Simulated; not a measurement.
# Pb4Pd2, a composed functional: a self-consistent calculation at fixed positions

Program: an electronic-structure code (development build), plane waves with its own PAW datasets. The cell is strained, with displaced atoms. It was generated, and needn't be a real material.

## Input

Lengths are in Å, energies in eV and positions fractional. Keys for the starting density, mixing and convergence are left out.

```yaml
crystal:
  lattice:
    - [-3.515593, 3.518402, 2.986465]
    - [3.527373, -3.488375, 2.965041]
    - [3.437667, 3.410449, -2.951208]
  atoms:
    - { symbol: Pb, position: [0.628876, 0.167238, 0.816967] }
    - { symbol: Pb, position: [0.143222, 0.334644, 0.483304] }
    - { symbol: Pb, position: [0.355328, 0.851973, 0.169961] }
    - { symbol: Pb, position: [0.832497, 0.641686, 0.478821] }
    - { symbol: Pd, position: [0.250724, 0.260792, 0.990481] }
    - { symbol: Pd, position: [0.755406, 0.778053, 0.014373] }
kpoints:
  mp_grid: { grid: [2, 2, 2], shift: [0, 0, 0] }
magnetization:
  spin_polarized: false
scf:
  occupations: { method: fermi_dirac, width: 0.0166 }
hamiltonian:
  pseudopotentials: { kind: paw }
  xc: { preset: r2scan0, exx: 0.15 }
basis:
  ecutwfc: 500
```

## Result

The hybrid ran on the mesh above. Its free energy and density were then corrected to a 4×4×4 mesh, by adding the change that an r2SCAN run showed between the two meshes.

- Free energy: -61648.7853 eV per cell, -10274.7975 eV per atom (its zero depends on the PAW datasets)
- Valence electrons: 92
- k-points at the start of the run: 8
- Spin: not polarised

Electrons near each atom are the smooth valence density's integral over a sphere (radii in Å: Pb 1.40, Pd 1.40). The spheres may overlap, only waves up to 11 Å⁻¹ are summed, and the values aren't ionic charges.

| Atom | Electrons |
|---|---|
| Pb 1 | 12.01 |
| Pb 2 | 12.01 |
| Pb 3 | 12.00 |
| Pb 4 | 12.00 |
| Pd 5 | 17.29 |
| Pd 6 | 17.29 |

Long-wave Fourier components of the smooth valence density, as the integral over the cell of the density times exp(-iG·r), in electrons:

| h k l | d, Å | Re | Im |
|---|---|---|---|
| 1 -1 0 | 4.967 | 16.9 | 0.80 |
| 0 0 1 | 4.857 | 18.5 | -2.61 |
| 1 0 0 | 4.537 | -1.50 | 0.21 |
| 0 1 0 | 4.533 | 1.17 | -1.75 |
| 1 0 -1 | 4.515 | -5.57 | 0.58 |
| 0 1 -1 | 4.492 | 0.52 | 0.60 |
| 1 -1 -1 | 3.482 | 10.2 | 3.10 |
| 1 -1 1 | 3.464 | 14.0 | 0.64 |
| 1 1 -1 | 2.976 | 6.34 | 2.65 |
| 2 -1 0 | 2.778 | 22.9 | 2.62 |
| 2 -1 -1 | 2.778 | -19.2 | -0.11 |
| 1 -2 0 | 2.776 | -17.2 | 0.41 |
| 1 -2 1 | 2.761 | 21.9 | 2.46 |
| 0 1 1 | 2.747 | 24.0 | 0.85 |

This state isn't known to be the ground state.
